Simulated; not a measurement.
# Ca3TiO, PBE +U with spin-orbit coupling: a self-consistent calculation at fixed positions

Program: an electronic-structure code (development build), plane waves with its own PAW datasets. The cell is a known structure type with other elements put in, at an estimated volume. It was generated, and needn't be a real material.

## Input

Lengths are in Å, energies in eV and positions fractional. Keys for the starting density, mixing and convergence are left out.

```yaml
crystal:
  lattice:
    - [4.631067, 0.0, 0.0]
    - [0.0, 4.631067, 0.0]
    - [0.0, 0.0, 4.631067]
  atoms:
    - { symbol: Ca, position: [0.0, 0.5, 0.5] }
    - { symbol: Ca, position: [0.5, 0.0, 0.5] }
    - { symbol: Ca, position: [0.5, 0.5, 0.0] }
    - { symbol: Ti, position: [0.0, 0.0, 0.0], spin: 1, spin_axis: [-0.92449, -0.06199, -0.37612] }
    - { symbol: O, position: [0.5, 0.5, 0.5] }
kpoints:
  mp_grid: { grid: [4, 4, 4], shift: [0.0, 0.0, 0.0] }
magnetization:
  noncollinear: true
  spin_orbit: true
scf:
  occupations: { method: fermi_dirac }
hamiltonian:
  pseudopotentials: { kind: paw_fr }
  xc: pbe
  hubbard:
    projectors: all-electron-ortho-atomic
    sites: [{ species: Ti, l: d, u_eff: 3.82 }]
basis:
  ecutwfc: 420
```

## Result

- Free energy: -8516.7558 eV per cell, -1703.3512 eV per atom (its zero depends on the PAW datasets)
- Energy extrapolated to zero smearing: -8516.7223 eV per cell
- Valence electrons: 48
- k-points at the start of the run: 36
- Spin: spinor wavefunctions
- Total spin moment of the cell: about (-4.0, -0.3, -1.6) μB

Electrons near each atom are the smooth valence density's integral over a sphere (radii in Å: Ca 1.40, Ti 1.40, O 0.95). The spheres may overlap, only waves up to 11 Å⁻¹ are summed, and the values aren't ionic charges. The spin moments are the program's own, under a smooth weight round each atom that overlaps its neighbours', so an atom can show some of a neighbour's spin and they needn't add up to the total.

| Atom | Electrons | Spin moment (x, y, z), μB |
|---|---|---|
| Ca 1 | 8.69 | -0.15, -0.01, -0.06 |
| Ca 2 | 8.69 | -0.15, -0.01, -0.06 |
| Ca 3 | 8.69 | -0.15, -0.01, -0.06 |
| Ti 4 | 10.79 | -1.76, -0.12, -0.71 |
| O 5 | 5.72 | -0.05, 0.00, -0.02 |

Eigenvalues of the Hubbard occupation matrices (spin and orbital together):

- Ti 4 3d: 0.01 0.01 0.01 0.03 0.03 0.12 0.12 0.89 0.89 0.89

Long-wave Fourier components of the smooth valence density, as its integral over the cell times exp(-iG·r), in electrons:

| h k l | d, Å | Re | Im |
|---|---|---|---|
| 0 0 1 | 4.631 | -3.33 | 0.00 |
| 0 1 0 | 4.631 | -3.33 | 0.00 |
| 1 0 0 | 4.631 | -3.33 | 0.00 |
| 0 1 1 | 3.275 | 6.55 | 0.00 |
| 0 1 -1 | 3.275 | 6.55 | 0.00 |
| 1 0 1 | 3.275 | 6.55 | 0.00 |
| 1 0 -1 | 3.275 | 6.55 | 0.00 |
| 1 1 0 | 3.275 | 6.55 | 0.00 |
| 1 -1 0 | 3.275 | 6.55 | 0.00 |
| 1 1 1 | 2.674 | 17.6 | 0.00 |
| 1 1 -1 | 2.674 | 17.6 | 0.00 |
| 1 -1 1 | 2.674 | 17.6 | 0.00 |
| 1 -1 -1 | 2.674 | 17.6 | 0.00 |
| 0 0 2 | 2.316 | 22.7 | 0.00 |

This state isn't known to be the ground state.
